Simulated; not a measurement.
# Zn3Y, a composed functional: a self-consistent calculation at fixed positions

Program: an electronic-structure code (development build), plane waves with its own PAW datasets. The cell is a known structure type with other elements put in, at an estimated volume, with no exact symmetry. It was generated, and needn't be a real material.

## Input

Lengths are in Å, energies in eV and positions fractional. Keys for the starting density, mixing and convergence are left out.

```yaml
crystal:
  lattice:
    - [4.04378351, 0.05811859, -0.01697323]
    - [0.05811859, 4.04187766, -0.02565547]
    - [-0.01697323, -0.02565547, 3.95697722]
  atoms:
    - { symbol: Zn, position: [0.003769, 0.466924, 0.503905] }
    - { symbol: Zn, position: [0.571749, 0.932357, 0.557747] }
    - { symbol: Zn, position: [0.492608, 0.539902, 0.024574] }
    - { symbol: "Y", position: [0.018523, 0.971068, 0.968431] }
kpoints:
  mp_grid: { grid: [5, 5, 5], shift: [0.0, 0.5, 0.0] }
magnetization:
  spin_polarized: false
scf:
  occupations: { method: gaussian, width: 0.108 }
  lower_state_search: "off"
hamiltonian:
  pseudopotentials: { kind: paw }
  xc: { exchange: r2scan, correlation: pbe }
basis:
  ecutwfc: 500
```

## Result

- Free energy: -13833.7876 eV per cell, -3458.4469 eV per atom (its zero depends on the PAW datasets)
- Energy extrapolated to zero smearing: -13833.7788 eV per cell
- Valence electrons: 47
- k-points at the start of the run: 63
- Spin: not polarised

Electrons near each atom are the smooth valence density's integral over a sphere (radii in Å: Zn 1.40, Y 1.40). The spheres may overlap, only waves up to 11 Å⁻¹ are summed, and the values aren't ionic charges.

| Atom | Electrons |
|---|---|
| Zn 1 | 11.42 |
| Zn 2 | 11.59 |
| Zn 3 | 11.46 |
| Y 4 | 9.24 |

Long-wave Fourier components of the smooth valence density, as its integral over the cell times exp(-iG·r), in electrons:

| h k l | d, Å | Re | Im |
|---|---|---|---|
| 1 0 0 | 4.042 | -1.69 | 2.74 |
| 0 1 0 | 4.040 | -3.10 | 5.71 |
| 0 0 1 | 3.957 | -2.30 | 3.58 |
| 1 1 0 | 2.900 | -3.32 | -2.63 |
| 0 1 -1 | 2.845 | -1.04 | -3.18 |
| 1 0 -1 | 2.839 | -3.41 | -3.88 |
| 1 -1 0 | 2.818 | -0.71 | 9.14 |
| 1 0 1 | 2.816 | -5.86 | -4.32 |
| 0 1 1 | 2.809 | -3.12 | 6.02 |
| 1 1 -1 | 2.356 | 24.7 | 3.02 |
| 1 1 1 | 2.322 | 23.8 | -3.21 |
| 1 -1 1 | 2.299 | 19.7 | -7.82 |
| 1 -1 -1 | 2.292 | 22.6 | -3.48 |
| 2 0 0 | 2.021 | 19.6 | -5.40 |

This state isn't known to be the ground state.
